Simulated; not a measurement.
# F8Na2Au2, r2SCAN: a self-consistent calculation at fixed positions

Program: an electronic-structure code (development build), plane waves with its own PAW datasets. The cell is strained, with displaced atoms. It was generated, and needn't be a real material.

## Input

Lengths are in Å, energies in eV and positions fractional. Keys for the starting density, mixing and convergence are left out.

```yaml
crystal:
  lattice:
    - [0.008135, 5.817906, -0.034711]
    - [5.757908, 0.008135, -0.028618]
    - [2.909635, 2.9453, -5.367811]
  atoms:
    - { symbol: F, position: [0.801437, 0.32273, 0.756494] }
    - { symbol: F, position: [0.317467, 0.436442, 0.746433] }
    - { symbol: F, position: [0.460169, 0.925976, 0.73052] }
    - { symbol: F, position: [0.964778, 0.787394, 0.714911] }
    - { symbol: F, position: [0.690026, 0.51875, 0.280697] }
    - { symbol: F, position: [0.175396, 0.646429, 0.291863] }
    - { symbol: F, position: [0.03724, 0.19427, 0.282161] }
    - { symbol: F, position: [0.580029, 0.098246, 0.239412] }
    - { symbol: Na, position: [0.287897, 0.29432, 0.456499] }
    - { symbol: Na, position: [0.778766, 0.765561, 0.455029] }
    - { symbol: Au, position: [0.50685, 0.987387, 0.986503] }
    - { symbol: Au, position: [0.001784, 0.526607, 0.006346] }
kpoints:
  mp_grid: { grid: [4, 4, 4], shift: [0.0, 0.0, 0.5] }
magnetization:
  spin_polarized: false
scf:
  occupations: { method: fermi_dirac }
  lower_state_search: "off"
hamiltonian:
  pseudopotentials: { kind: paw }
  xc: r2scan
basis:
  ecutwfc: 500
```

## Result

- Free energy: -35779.4273 eV per cell, -2981.6189 eV per atom (its zero depends on the PAW datasets)
- Energy extrapolated to zero smearing: -35779.4253 eV per cell
- Valence electrons: 112
- k-points at the start of the run: 32
- Spin: not polarised

Electrons near each atom are the smooth valence density's integral over a sphere (radii in Å: F 0.96, Na 1.40, Au 1.40). The spheres may overlap, only waves up to 11 Å⁻¹ are summed, and the values aren't ionic charges.

| Atom | Electrons |
|---|---|
| F 1 | 6.63 |
| F 2 | 6.63 |
| F 3 | 6.64 |
| F 4 | 6.66 |
| F 5 | 6.72 |
| F 6 | 6.65 |
| F 7 | 6.65 |
| F 8 | 6.61 |
| Na 9 | 8.38 |
| Na 10 | 8.25 |
| Au 11 | 17.50 |
| Au 12 | 17.76 |

Long-wave Fourier components of the smooth valence density, as the integral over the cell of the density times exp(-iG·r), in electrons:

| h k l | d, Å | Re | Im |
|---|---|---|---|
| 0 0 1 | 5.336 | 10.4 | -3.35 |
| 1 0 1 | 5.134 | 0.02 | -1.95 |
| 0 1 1 | 5.088 | -2.00 | 4.40 |
| 1 0 0 | 5.082 | 0.19 | 2.45 |
| 0 1 0 | 5.046 | -5.62 | 0.97 |
| 1 1 1 | 4.098 | -18.7 | -2.45 |
| 1 -1 0 | 4.087 | -24.0 | -1.45 |
| 1 1 2 | 3.275 | -34.7 | -0.33 |
| 1 -1 1 | 3.247 | -37.2 | -3.08 |
| 1 -1 -1 | 3.242 | -38.1 | 3.81 |
| 1 1 0 | 3.226 | -34.7 | 9.75 |
| 1 0 2 | 3.051 | 0.95 | -2.12 |
| 0 1 2 | 3.040 | 4.41 | 3.32 |
| 1 0 -1 | 3.019 | -3.29 | 4.05 |

This state isn't known to be the ground state.
